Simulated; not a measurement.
# Mo2Ge2, a composed functional +U: a self-consistent calculation at fixed positions

Program: an electronic-structure code (development build), plane waves with its own PAW datasets. The cell is a known structure type with other elements put in, at an estimated volume. It was generated, and needn't be a real material.

## Input

Lengths are in Å, energies in eV and positions fractional. Keys for the starting density, mixing and convergence are left out.

```yaml
crystal:
  lattice:
    - [3.79908512, 0.0, 0.0]
    - [0.0, 3.79908512, 0.0]
    - [0.0, 0.0, 4.81991477]
  atoms:
    - { symbol: Mo, position: [0.0, 0.0, 0.0] }
    - { symbol: Mo, position: [0.5, 0.5, 0.0] }
    - { symbol: Ge, position: [0.5, 0.0, 0.2356] }
    - { symbol: Ge, position: [0.0, 0.5, 0.7644] }
kpoints:
  mp_grid: { grid: [5, 5, 4], shift: [0.0, 0.0, 0.5] }
magnetization:
  spin_polarized: false
scf:
  occupations: { method: fermi_dirac }
  lower_state_search: "off"
hamiltonian:
  pseudopotentials: { kind: paw }
  xc: { exchange: r2scan, correlation: pbesol }
  hubbard:
    projectors: all-electron-ortho-atomic
    sites: [{ species: Mo, l: d, u_eff: 0.99 }]
basis:
  ecutwfc: 500
```

## Result

- Free energy: -18555.1475 eV per cell, -4638.7869 eV per atom (its zero depends on the PAW datasets)
- Energy extrapolated to zero smearing: -18555.1098 eV per cell
- Valence electrons: 56
- k-points at the start of the run: 12
- Spin: not polarised

Electrons near each atom are the smooth valence density's integral over a sphere (radii in Å: Mo 1.40, Ge 1.40). The spheres may overlap, only waves up to 11 Å⁻¹ are summed, and the values aren't ionic charges.

| Atom | Electrons |
|---|---|
| Mo 1 | 13.67 |
| Mo 2 | 13.67 |
| Ge 3 | 14.35 |
| Ge 4 | 14.35 |

Eigenvalues of the Hubbard occupation matrices (for one spin):

- Mo 1 4d: 0.50 0.52 0.52 0.60 0.67
- Mo 2 4d: 0.50 0.52 0.52 0.60 0.67

Long-wave Fourier components of the smooth valence density, as its integral over the cell times exp(-iG·r), in electrons:

| h k l | d, Å | Re | Im |
|---|---|---|---|
| 0 0 1 | 4.820 | 24.2 | 0.00 |
| 0 1 1 | 2.984 | 0.00 | -19.3 |
| 0 1 -1 | 2.984 | 0.00 | 19.3 |
| 1 0 1 | 2.984 | 0.00 | 19.3 |
| 1 0 -1 | 2.984 | 0.00 | -19.3 |
| 1 1 0 | 2.686 | -4.33 | 0.00 |
| 1 -1 0 | 2.686 | -4.33 | 0.00 |
| 0 0 2 | 2.410 | -4.78 | 0.00 |
| 1 1 1 | 2.346 | 9.73 | 0.00 |
| 1 1 -1 | 2.346 | 9.73 | 0.00 |
| 1 -1 1 | 2.346 | 9.73 | 0.00 |
| 1 -1 -1 | 2.346 | 9.73 | 0.00 |
| 0 1 2 | 2.035 | 0.00 | -3.02 |
| 0 1 -2 | 2.035 | 0.00 | 3.02 |

This state isn't known to be the ground state.
